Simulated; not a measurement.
# KAs4S6Hg, r2SCAN: a self-consistent calculation at fixed positions

Program: an electronic-structure code (development build), plane waves with its own PAW datasets. The cell is a known structure type with other elements put in, at an estimated volume. It was generated, and needn't be a real material.

## Input

Lengths are in Å, energies in eV and positions fractional. Keys for the starting density, mixing and convergence are left out.

```yaml
crystal:
  lattice:
    - [5.817864, 0.0, 0.0]
    - [-2.908932, 5.038423, 0.0]
    - [0.0, 0.0, 9.910401]
  atoms:
    - { symbol: K, position: [0.0, 0.0, 0.5] }
    - { symbol: As, position: [0.33333, 0.66667, 0.20796] }
    - { symbol: As, position: [0.66666, 0.33333, 0.20796] }
    - { symbol: As, position: [0.33333, 0.66667, 0.79204] }
    - { symbol: As, position: [0.66667, 0.33334, 0.79204] }
    - { symbol: S, position: [0.5, 0.0, 0.3171] }
    - { symbol: S, position: [0.5, 0.5, 0.3171] }
    - { symbol: S, position: [0.0, 0.5, 0.3171] }
    - { symbol: S, position: [0.0, 0.5, 0.6829] }
    - { symbol: S, position: [0.5, 0.5, 0.6829] }
    - { symbol: S, position: [0.5, 0.0, 0.6829] }
    - { symbol: Hg, position: [0.0, 0.0, 0.0] }
kpoints:
  mp_grid: { grid: [4, 4, 2], shift: [0.0, 0.0, 0.0] }
magnetization:
  spin_polarized: false
scf:
  occupations: { method: methfessel_paxton, width: 0.0955 }
  lower_state_search: "off"
hamiltonian:
  pseudopotentials: { kind: paw }
  xc: r2scan
basis:
  ecutwfc: 500
```

## Result

- Free energy: -40257.1014 eV per cell, -3354.7585 eV per atom (its zero depends on the PAW datasets)
- Energy extrapolated to zero smearing: -40257.0992 eV per cell
- Valence electrons: 125
- k-points at the start of the run: 8
- Spin: not polarised

Electrons near each atom are the smooth valence density's integral over a sphere (radii in Å: K 1.40, As 1.40, S 1.32, Hg 1.40). The spheres may overlap, only waves up to 11 Å⁻¹ are summed, and the values aren't ionic charges.

| Atom | Electrons |
|---|---|
| K 1 | 7.83 |
| As 2 | 15.22 |
| As 3 | 15.22 |
| As 4 | 15.22 |
| As 5 | 15.22 |
| S 6 | 6.01 |
| S 7 | 6.01 |
| S 8 | 6.01 |
| S 9 | 6.01 |
| S 10 | 6.01 |
| S 11 | 6.01 |
| Hg 12 | 18.48 |

Long-wave Fourier components of the smooth valence density, as its integral over the cell times exp(-iG·r), in electrons:

| h k l | d, Å | Re | Im |
|---|---|---|---|
| 0 0 1 | 9.910 | 12.0 | 0.00 |
| 0 1 0 | 5.038 | -10.6 | 0.00 |
| 1 0 0 | 5.038 | -10.6 | 0.00 |
| 1 -1 0 | 5.038 | -10.6 | 0.00 |
| 0 0 2 | 4.955 | -37.6 | 0.00 |
| 0 1 1 | 4.491 | 6.29 | 0.00 |
| 0 1 -1 | 4.491 | 6.29 | 0.00 |
| 1 0 1 | 4.491 | 6.29 | 0.00 |
| 1 0 -1 | 4.491 | 6.29 | 0.00 |
| 1 -1 1 | 4.491 | 6.29 | 0.00 |
| 1 -1 -1 | 4.491 | 6.29 | 0.00 |
| 0 1 2 | 3.533 | 43.1 | 0.00 |
| 0 1 -2 | 3.533 | 43.1 | 0.00 |
| 1 0 2 | 3.533 | 43.1 | 0.00 |

This state isn't known to be the ground state.
